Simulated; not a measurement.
# Ni8P4Yb2, r2SCAN +U: a self-consistent calculation at fixed positions

Program: an electronic-structure code (development build), plane waves with its own PAW datasets. The cell matches entry 1521471 of the Crystallography Open Database, at 0.975 times its volume per atom.

## Input

Lengths are in Å, energies in eV and positions fractional. Keys for the starting density, mixing and convergence are left out.

```yaml
crystal:
  lattice:
    - [6.992271, 0.0, 0.0]
    - [0.0, 6.992271, 0.0]
    - [0.0, 0.0, 3.55736]
  atoms:
    - { symbol: Ni, position: [0.3367, 0.0867, 0.0] }
    - { symbol: Ni, position: [0.4133, 0.8367, 0.5] }
    - { symbol: Ni, position: [0.6633, 0.9133, 0.0] }
    - { symbol: Ni, position: [0.5867, 0.1633, 0.5] }
    - { symbol: Ni, position: [0.8367, 0.4133, 0.5] }
    - { symbol: Ni, position: [0.9133, 0.6633, 0.0] }
    - { symbol: Ni, position: [0.1633, 0.5867, 0.5] }
    - { symbol: Ni, position: [0.0867, 0.3367, 0.0] }
    - { symbol: P, position: [0.2126, 0.7874, 0.0] }
    - { symbol: P, position: [0.7126, 0.7126, 0.5] }
    - { symbol: P, position: [0.7874, 0.2126, 0.0] }
    - { symbol: P, position: [0.2874, 0.2874, 0.5] }
    - { symbol: Yb, position: [0.0, 0.0, 0.5] }
    - { symbol: Yb, position: [0.5, 0.5, 0.0] }
kpoints:
  mp_grid: { grid: [3, 3, 5], shift: [0.0, 0.0, 0.0] }
magnetization:
  spin_polarized: false
scf:
  occupations: { method: fermi_dirac }
  lower_state_search: "off"
hamiltonian:
  pseudopotentials: { kind: paw }
  xc: r2scan
  hubbard:
    projectors: all-electron-ortho-atomic
    sites: [{ species: Ni, l: d, u_eff: 1.53 }]
basis:
  ecutwfc: 500
```

## Result

- Free energy: -77416.1784 eV per cell, -5529.7270 eV per atom (its zero depends on the PAW datasets)
- Energy extrapolated to zero smearing: -77415.9630 eV per cell
- Valence electrons: 212
- k-points at the start of the run: 9
- Spin: not polarised

Electrons near each atom are the smooth valence density's integral over a sphere (radii in Å: Ni 1.38, P 1.39, Yb 1.40). The spheres may overlap, only waves up to 11 Å⁻¹ are summed, and the values aren't ionic charges.

| Atom | Electrons |
|---|---|
| Ni 1 | 18.20 |
| Ni 2 | 18.20 |
| Ni 3 | 18.20 |
| Ni 4 | 18.20 |
| Ni 5 | 18.20 |
| Ni 6 | 18.20 |
| Ni 7 | 18.20 |
| Ni 8 | 18.20 |
| P 9 | 5.20 |
| P 10 | 5.20 |
| P 11 | 5.20 |
| P 12 | 5.20 |
| Yb 13 | 22.27 |
| Yb 14 | 22.27 |

Eigenvalues of the Hubbard occupation matrices (for one spin):

- Ni 1 3d: 0.84 0.88 0.91 0.91 0.92
- Ni 2 3d: 0.84 0.88 0.91 0.91 0.92
- Ni 3 3d: 0.84 0.88 0.91 0.91 0.92
- Ni 4 3d: 0.84 0.88 0.91 0.91 0.92
- Ni 5 3d: 0.84 0.88 0.91 0.91 0.92
- Ni 6 3d: 0.84 0.88 0.91 0.91 0.92
- Ni 7 3d: 0.84 0.88 0.91 0.91 0.92
- Ni 8 3d: 0.84 0.88 0.91 0.91 0.92

Long-wave Fourier components of the smooth valence density, as its integral over the cell times exp(-iG·r), in electrons:

| h k l | d, Å | Re | Im |
|---|---|---|---|
| 1 1 0 | 4.944 | -15.6 | 0.00 |
| 1 -1 0 | 4.944 | -15.6 | 0.00 |
| 0 2 0 | 3.496 | 27.4 | 0.00 |
| 2 0 0 | 3.496 | 27.4 | 0.00 |
| 0 1 1 | 3.171 | -13.1 | 0.00 |
| 0 1 -1 | 3.171 | -13.1 | 0.00 |
| 1 0 1 | 3.171 | -13.1 | 0.00 |
| 1 0 -1 | 3.171 | -13.1 | 0.00 |
| 1 2 0 | 3.127 | -13.3 | 0.00 |
| 1 -2 0 | 3.127 | 13.3 | 0.00 |
| 2 1 0 | 3.127 | -13.3 | 0.00 |
| 2 -1 0 | 3.127 | 13.3 | 0.00 |
| 1 1 1 | 2.888 | -41.4 | 0.00 |
| 1 1 -1 | 2.888 | -41.4 | 0.00 |

This state isn't known to be the ground state.
